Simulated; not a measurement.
# Zn2Ni4O8, PBE +U: a self-consistent calculation at fixed positions

Program: an electronic-structure code (development build), plane waves with its own PAW datasets. The cell is a known structure type with other elements put in, at an estimated volume. It was generated, and needn't be a real material.

## Input

Lengths are in Å, energies in eV and positions fractional. Keys for the starting density, mixing and convergence are left out.

```yaml
crystal:
  lattice:
    - [0.0, 4.12691005, 4.12691005]
    - [4.12691005, 0.0, 4.12691005]
    - [4.12691005, 4.12691005, 0.0]
  atoms:
    - { symbol: Zn, position: [0.0, 0.0, 0.0] }
    - { symbol: Zn, position: [0.25, 0.25, 0.25] }
    - { symbol: Ni, position: [0.625, 0.625, 0.625] }
    - { symbol: Ni, position: [0.125, 0.625, 0.625] }
    - { symbol: Ni, position: [0.625, 0.625, 0.125] }
    - { symbol: Ni, position: [0.625, 0.125, 0.625] }
    - { symbol: O, position: [0.375, 0.375, 0.375] }
    - { symbol: O, position: [0.375, 0.875, 0.875] }
    - { symbol: O, position: [0.375, 0.375, 0.875] }
    - { symbol: O, position: [0.875, 0.375, 0.875] }
    - { symbol: O, position: [0.875, 0.375, 0.375] }
    - { symbol: O, position: [0.875, 0.875, 0.875] }
    - { symbol: O, position: [0.375, 0.875, 0.375] }
    - { symbol: O, position: [0.875, 0.875, 0.375] }
kpoints:
  mp_grid: { grid: [4, 4, 4], shift: [0.0, 0.0, 0.0] }
magnetization:
  spin_polarized: true
scf:
  occupations: { method: methfessel_paxton, width: 0.0242 }
hamiltonian:
  pseudopotentials: { kind: paw }
  xc: pbe
  hubbard:
    projectors: all-electron-ortho-atomic
    sites: [{ species: Ni, l: d, u_eff: 2.4 }]
basis:
  ecutwfc: 420
```

## Result

- Free energy: -34523.2417 eV per cell, -2465.9458 eV per atom (its zero depends on the PAW datasets)
- Energy extrapolated to zero smearing: -34523.2411 eV per cell
- Valence electrons: 144
- k-points at the start of the run: 8
- Spin: collinear
- Total spin moment of the cell: about 4.0 μB

Electrons near each atom are the smooth valence density's integral over a sphere (radii in Å: Zn 1.40, Ni 1.38, O 0.95). The spheres may overlap, only waves up to 11 Å⁻¹ are summed, and the values aren't ionic charges. The spin moments are the program's own, from other spheres that don't overlap.

| Atom | Electrons | Spin moment, μB |
|---|---|---|
| Zn 1 | 13.15 | -0.08 |
| Zn 2 | 13.15 | -0.08 |
| Ni 3 | 17.72 | 1.16 |
| Ni 4 | 17.72 | 1.16 |
| Ni 5 | 17.72 | 1.16 |
| Ni 6 | 17.72 | 1.16 |
| O 7 | 5.65 | -0.07 |
| O 8 | 5.65 | -0.07 |
| O 9 | 5.65 | -0.07 |
| O 10 | 5.65 | -0.07 |
| O 11 | 5.65 | -0.07 |
| O 12 | 5.65 | -0.07 |
| O 13 | 5.65 | -0.07 |
| O 14 | 5.65 | -0.07 |

Long-wave Fourier components of the smooth valence density, as its integral over the cell times exp(-iG·r), in electrons:

| h k l | d, Å | Re | Im |
|---|---|---|---|
| 0 0 1 | 4.765 | -12.2 | 12.2 |
| 0 1 0 | 4.765 | -12.2 | 12.2 |
| 1 0 0 | 4.765 | -12.2 | 12.2 |
| 1 1 1 | 4.765 | -12.2 | -12.2 |
| 0 1 -1 | 2.918 | 16.4 | 0.00 |
| 1 0 -1 | 2.918 | 16.4 | 0.00 |
| 1 1 2 | 2.918 | 16.4 | 0.00 |
| 1 2 1 | 2.918 | 16.4 | 0.00 |
| 1 -1 0 | 2.918 | 16.4 | 0.00 |
| 2 1 1 | 2.918 | 16.4 | 0.00 |
| 0 1 2 | 2.489 | 24.7 | 24.7 |
| 0 2 1 | 2.489 | 24.7 | 24.7 |
| 1 0 2 | 2.489 | 24.7 | 24.7 |
| 1 1 -1 | 2.489 | 24.7 | -24.7 |

This state isn't known to be the ground state.
